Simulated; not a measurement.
# KLuS2, a composed functional: a self-consistent calculation at fixed positions

Program: an electronic-structure code (development build), plane waves with its own PAW datasets. The cell is a known structure type with other elements put in, at an estimated volume. It was generated, and needn't be a real material.

## Input

Lengths are in Å, energies in eV and positions fractional. Keys for the starting density, mixing and convergence are left out.

```yaml
crystal:
  lattice:
    - [3.90331, 0.0, 0.0]
    - [-1.951655, 3.38037, 0.0]
    - [0.0, -2.253576, 7.415808]
  atoms:
    - { symbol: K, position: [0.0, 0.0, 0.0] }
    - { symbol: Lu, position: [0.5, 0.0, 0.5] }
    - { symbol: S, position: [0.23113, 0.46226, 0.69339] }
    - { symbol: S, position: [0.76887, 0.53774, 0.30661] }
kpoints:
  mp_grid: { grid: [5, 6, 3], shift: [0.5, 0.0, 0.0] }
magnetization:
  spin_polarized: false
scf:
  occupations: { method: fermi_dirac, width: 0.0687 }
  lower_state_search: "off"
hamiltonian:
  pseudopotentials: { kind: paw }
  xc: { exchange: r2scan, correlation: pbe }
basis:
  ecutwfc: 500
```

## Result

- Free energy: -18104.7025 eV per cell, -4526.1756 eV per atom (its zero depends on the PAW datasets)
- Energy extrapolated to zero smearing: -18104.7025 eV per cell
- Valence electrons: 46
- k-points at the start of the run: 46
- Spin: not polarised

Electrons near each atom are the smooth valence density's integral over a sphere (radii in Å: K 1.40, Lu 1.40, S 1.32). The spheres may overlap, only waves up to 11 Å⁻¹ are summed, and the values aren't ionic charges.

| Atom | Electrons |
|---|---|
| K 1 | 7.86 |
| Lu 2 | 22.85 |
| S 3 | 5.49 |
| S 4 | 5.49 |

Long-wave Fourier components of the smooth valence density, as its integral over the cell times exp(-iG·r), in electrons:

| h k l | d, Å | Re | Im |
|---|---|---|---|
| 0 0 1 | 7.416 | -18.9 | 0.00 |
| 0 0 2 | 3.708 | 19.4 | 0.00 |
| 0 1 -1 | 3.342 | -11.8 | 0.00 |
| 1 0 0 | 3.342 | -11.8 | 0.00 |
| 1 -1 0 | 3.342 | -11.8 | 0.00 |
| 0 1 0 | 3.234 | 17.3 | 0.00 |
| 1 0 -1 | 3.234 | 17.3 | 0.00 |
| 1 -1 1 | 3.234 | 17.3 | 0.00 |
| 0 1 -2 | 2.889 | 26.2 | 0.00 |
| 1 0 1 | 2.889 | 26.2 | 0.00 |
| 1 -1 -1 | 2.889 | 26.2 | 0.00 |
| 0 1 1 | 2.692 | -9.09 | 0.00 |
| 1 0 -2 | 2.692 | -9.09 | 0.00 |
| 1 -1 2 | 2.692 | -9.09 | 0.00 |

This state isn't known to be the ground state.
